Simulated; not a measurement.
# Gd2P2, PBE +U: a self-consistent calculation at fixed positions

Program: an electronic-structure code (development build), plane waves with its own PAW datasets. The cell is a known structure type with other elements put in, at an estimated volume. It was generated, and needn't be a real material.

## Input

Lengths are in Å, energies in eV and positions fractional. Keys for the starting density, mixing and convergence are left out.

```yaml
crystal:
  lattice:
    - [5.83407218, 2.91703609, 2.91703609]
    - [2.91703609, 5.83407218, 2.91703609]
    - [2.91703609, 2.91703609, 5.83407218]
  atoms:
    - { symbol: Gd, position: [0.0, 0.0, 0.0], spin: 7.0 }
    - { symbol: Gd, position: [0.5, 0.5, 0.5], spin: 7.0 }
    - { symbol: P, position: [0.25, 0.25, 0.25] }
    - { symbol: P, position: [0.75, 0.75, 0.75] }
kpoints:
  mp_grid: { grid: [5, 5, 5], shift: [0.0, 0.0, 0.0] }
magnetization:
  spin_polarized: true
scf:
  occupations: { method: gaussian, width: 0.0126 }
hamiltonian:
  pseudopotentials: { kind: paw }
  xc: pbe
  hubbard:
    projectors: all-electron-ortho-atomic
    sites: [{ species: Gd, l: f, u_eff: 4.15 }]
basis:
  ecutwfc: 420
```

## Result

- Free energy: -20181.8993 eV per cell, -5045.4748 eV per atom (its zero depends on the PAW datasets)
- Energy extrapolated to zero smearing: -20181.8993 eV per cell
- Valence electrons: 46
- k-points at the start of the run: 19
- Spin: collinear
- Total spin moment of the cell: about 14.0 μB

Electrons near each atom are the smooth valence density's integral over a sphere (radii in Å: Gd 1.40, P 1.39). The spheres may overlap, only waves up to 11 Å⁻¹ are summed, and the values aren't ionic charges. The spin moments are the program's own, from other spheres that don't overlap.

| Atom | Electrons | Spin moment, μB |
|---|---|---|
| Gd 1 | 15.62 | 7.01 |
| Gd 2 | 15.62 | 7.01 |
| P 3 | 4.56 | -0.09 |
| P 4 | 4.56 | -0.09 |

Long-wave Fourier components of the smooth valence density, as its integral over the cell times exp(-iG·r), in electrons:

| h k l | d, Å | Re | Im |
|---|---|---|---|
| 0 1 1 | 3.368 | 18.1 | 0.00 |
| 1 0 1 | 3.368 | 18.1 | 0.00 |
| 1 1 0 | 3.368 | 18.1 | 0.00 |
| 2 2 2 | 3.368 | 18.1 | 0.00 |
| 1 1 2 | 2.917 | 23.7 | 0.00 |
| 1 2 1 | 2.917 | 23.7 | 0.00 |
| 2 1 1 | 2.917 | 23.7 | 0.00 |
| 3 3 2 | 2.063 | 14.4 | 0.00 |
| 0 1 -1 | 2.063 | 14.3 | 0.00 |
| 1 0 -1 | 2.063 | 14.3 | 0.00 |
| 1 -1 0 | 2.063 | 14.3 | 0.00 |
| 2 3 3 | 2.063 | 14.4 | 0.00 |
| 3 2 3 | 2.063 | 14.4 | 0.00 |
| 3 4 3 | 1.759 | 10.5 | 0.00 |

This state isn't known to be the ground state.
